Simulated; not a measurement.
# Se4Hg4, r2SCAN: a self-consistent calculation at fixed positions

Program: an electronic-structure code (development build), plane waves with its own PAW datasets. The cell is strained, with displaced atoms. It was generated, and needn't be a real material.

## Input

Lengths are in Å, energies in eV and positions fractional. Keys for the starting density, mixing and convergence are left out.

```yaml
crystal:
  lattice:
    - [-6.237207, 3.178152, 3.122918]
    - [3.137389, -3.186948, 6.292202]
    - [3.068878, 3.091946, -0.013245]
  atoms:
    - { symbol: Se, position: [0.125944, 0.187634, 0.560181] }
    - { symbol: Se, position: [0.127818, 0.682133, 0.063303] }
    - { symbol: Se, position: [0.616715, 0.934743, 0.803693] }
    - { symbol: Se, position: [0.63722, 0.44379, 0.314708] }
    - { symbol: Hg, position: [0.997408, 0.989164, 0.005225] }
    - { symbol: Hg, position: [0.000189, 0.505866, 0.493651] }
    - { symbol: Hg, position: [0.489176, 0.75314, 0.23958] }
    - { symbol: Hg, position: [0.497991, 0.256576, 0.75221] }
kpoints:
  mp_grid: { grid: [3, 3, 4], shift: [0.5, 0.0, 0.0] }
magnetization:
  spin_polarized: false
scf:
  occupations: { method: fermi_dirac, width: 0.0805 }
  lower_state_search: "off"
hamiltonian:
  pseudopotentials: { kind: paw }
  xc: r2scan
basis:
  ecutwfc: 500
```

## Result

- Free energy: -77225.6766 eV per cell, -9653.2096 eV per atom (its zero depends on the PAW datasets)
- Energy extrapolated to zero smearing: -77225.6742 eV per cell
- Valence electrons: 144
- k-points at the start of the run: 19
- Spin: not polarised

Electrons near each atom are the smooth valence density's integral over a sphere (radii in Å: Se 1.40, Hg 1.40). The spheres may overlap, only waves up to 11 Å⁻¹ are summed, and the values aren't ionic charges.

| Atom | Electrons |
|---|---|
| Se 1 | 14.96 |
| Se 2 | 15.05 |
| Se 3 | 14.98 |
| Se 4 | 14.99 |
| Hg 5 | 18.48 |
| Hg 6 | 18.56 |
| Hg 7 | 18.54 |
| Hg 8 | 18.49 |

Long-wave Fourier components of the smooth valence density, as the integral over the cell of the density times exp(-iG·r), in electrons:

| h k l | d, Å | Re | Im |
|---|---|---|---|
| 0 1 0 | 7.594 | -1.20 | 2.50 |
| 1 0 0 | 7.239 | 0.08 | -1.21 |
| 1 -1 0 | 5.784 | -1.76 | -1.32 |
| 1 1 0 | 4.825 | -0.10 | -0.20 |
| 0 0 1 | 4.174 | 0.30 | -0.99 |
| 1 0 -1 | 4.168 | -1.03 | 1.80 |
| 0 2 0 | 3.797 | 0.83 | 1.72 |
| 0 1 -1 | 3.754 | -0.81 | 1.23 |
| 1 -1 -1 | 3.723 | -0.14 | -1.44 |
| 1 -2 0 | 3.642 | 57.8 | 50.7 |
| 2 0 0 | 3.619 | 55.7 | -45.5 |
| 1 1 -1 | 3.589 | 57.7 | 48.2 |
| 0 1 1 | 3.569 | 55.8 | 48.4 |
| 2 -1 0 | 3.522 | 3.73 | -1.15 |

This state isn't known to be the ground state.
